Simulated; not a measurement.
# InPd2Nd, PBE: a self-consistent calculation at fixed positions

Program: an electronic-structure code (development build), plane waves with its own PAW datasets. The cell is a known structure type with other elements put in, then strained and with its atoms displaced. It was generated, and needn't be a real material.

## Input

Lengths are in Å, energies in eV and positions fractional. Keys for the starting density, mixing and convergence are left out.

```yaml
crystal:
  lattice:
    - [-0.193681, 3.30241, 3.354124]
    - [3.154714, -0.086876, 3.247319]
    - [3.27219, 3.313081, -0.204352]
  atoms:
    - { symbol: In, position: [0.972851, 0.993861, 0.018531], spin: 0.0 }
    - { symbol: Pd, position: [0.236185, 0.273813, 0.263185], spin: 1.0 }
    - { symbol: Pd, position: [0.728973, 0.742126, 0.749599], spin: 1.0 }
    - { symbol: Nd, position: [0.511989, 0.506449, 0.498737], spin: 3.0 }
kpoints:
  mp_grid: { grid: [5, 5, 5], shift: [0.5, 0.5, 0.0] }
magnetization:
  spin_polarized: true
scf:
  occupations: { method: fermi_dirac }
hamiltonian:
  pseudopotentials: { kind: paw }
  xc: pbe
basis:
  ecutwfc: 420
```

## Result

- Free energy: -26876.7439 eV per cell, -6719.1860 eV per atom (its zero depends on the PAW datasets)
- Energy extrapolated to zero smearing: -26876.6596 eV per cell
- Valence electrons: 63
- k-points at the start of the run: 63
- Spin: collinear
- Total spin moment of the cell: about 3.3 μB

Electrons near each atom are the smooth valence density's integral over a sphere (radii in Å: In 1.40, Pd 1.40, Nd 1.40). The spheres may overlap, only waves up to 11 Å⁻¹ are summed, and the values aren't ionic charges. The spin moments are the program's own, from other spheres that don't overlap.

| Atom | Electrons | Spin moment, μB |
|---|---|---|
| In 1 | 11.61 | 0.01 |
| Pd 2 | 17.38 | -0.01 |
| Pd 3 | 17.41 | -0.01 |
| Nd 4 | 11.78 | 3.05 |

Long-wave Fourier components of the smooth valence density, as the integral over the cell of the density times exp(-iG·r), in electrons:

| h k l | d, Å | Re | Im |
|---|---|---|---|
| 0 0 1 | 3.996 | -0.78 | -1.11 |
| 1 0 0 | 3.982 | -0.25 | 2.18 |
| 0 1 0 | 3.816 | -2.15 | 0.82 |
| 1 1 1 | 3.685 | 5.05 | 1.80 |
| 1 1 0 | 3.391 | -9.56 | -0.64 |
| 1 0 1 | 3.349 | -9.46 | -1.81 |
| 0 1 1 | 3.299 | -9.17 | 1.36 |
| 1 0 -1 | 2.483 | 30.2 | 4.26 |
| 0 1 -1 | 2.420 | 29.7 | 0.51 |
| 1 -1 0 | 2.380 | 28.8 | 3.57 |
| 2 1 1 | 2.347 | 27.9 | 3.01 |
| 1 1 2 | 2.322 | 27.8 | -0.94 |
| 1 2 1 | 2.262 | 26.5 | -0.41 |
| 1 1 -1 | 2.105 | -0.05 | 1.96 |

This state isn't known to be the ground state. An open f shell has many self-consistent states, and a run often ends in a higher one.
